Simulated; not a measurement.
# K3GaF6, a composed functional: a self-consistent calculation at fixed positions

Program: an electronic-structure code (development build), plane waves with its own PAW datasets. The cell is a known structure type with other elements put in, then strained and with its atoms displaced. It was generated, and needn't be a real material.

## Input

Lengths are in Å, energies in eV and positions fractional. Keys for the starting density, mixing and convergence are left out.

```yaml
crystal:
  lattice:
    - [0.002394, 4.370598, 4.422294]
    - [4.381516, -0.028911, 4.453599]
    - [4.320678, 4.341066, 0.031926]
  atoms:
    - { symbol: K, position: [0.74825, 0.754147, 0.750487] }
    - { symbol: K, position: [0.253947, 0.241366, 0.253758] }
    - { symbol: K, position: [0.006861, 0.993949, 0.988227] }
    - { symbol: Ga, position: [0.497003, 0.485305, 0.507871] }
    - { symbol: F, position: [0.304456, 0.694286, 0.702442] }
    - { symbol: F, position: [0.685649, 0.298647, 0.714504] }
    - { symbol: F, position: [0.703047, 0.280057, 0.315998] }
    - { symbol: F, position: [0.290134, 0.712206, 0.281233] }
    - { symbol: F, position: [0.695004, 0.702004, 0.289341] }
    - { symbol: F, position: [0.298409, 0.303752, 0.705191] }
kpoints:
  mp_grid: { grid: [4, 4, 4], shift: [0.0, 0.0, 0.5] }
magnetization:
  spin_polarized: false
scf:
  occupations: { method: cold, width: 0.0359 }
  lower_state_search: "off"
hamiltonian:
  pseudopotentials: { kind: paw }
  xc: { exchange: { b88: 0.12, pbe: 0.88 }, correlation: lda }
basis:
  ecutwfc: 420
```

## Result

- Free energy: -13412.0596 eV per cell, -1341.2060 eV per atom (its zero depends on the PAW datasets)
- Energy extrapolated to zero smearing: -13412.0596 eV per cell
- Valence electrons: 82
- k-points at the start of the run: 32
- Spin: not polarised

Electrons near each atom are the smooth valence density's integral over a sphere (radii in Å: K 1.40, Ga 1.40, F 0.96). The spheres may overlap, only waves up to 11 Å⁻¹ are summed, and the values aren't ionic charges.

| Atom | Electrons |
|---|---|
| K 1 | 7.79 |
| K 2 | 7.79 |
| K 3 | 7.89 |
| Ga 4 | 15.34 |
| F 5 | 6.81 |
| F 6 | 6.83 |
| F 7 | 6.82 |
| F 8 | 6.76 |
| F 9 | 6.77 |
| F 10 | 6.86 |

Long-wave Fourier components of the smooth valence density, as its integral over the cell times exp(-iG·r), in electrons:

| h k l | d, Å | Re | Im |
|---|---|---|---|
| 0 1 0 | 5.105 | -14.4 | -0.76 |
| 1 1 1 | 5.059 | -16.4 | -0.46 |
| 1 0 0 | 5.057 | -16.7 | -0.81 |
| 0 0 1 | 5.011 | -14.7 | 1.18 |
| 1 1 0 | 4.422 | 19.2 | 2.27 |
| 1 0 1 | 4.370 | 18.5 | -1.39 |
| 0 1 1 | 4.349 | 19.1 | 0.65 |
| 1 2 1 | 3.123 | 17.8 | 1.51 |
| 2 1 1 | 3.109 | 18.1 | -1.14 |
| 0 1 -1 | 3.108 | 16.3 | 3.75 |
| 1 -1 0 | 3.104 | 17.3 | -0.91 |
| 1 0 -1 | 3.079 | 17.5 | 0.44 |
| 1 1 2 | 3.062 | 16.8 | 0.90 |
| 1 2 0 | 2.673 | -0.20 | -2.05 |

This state isn't known to be the ground state.
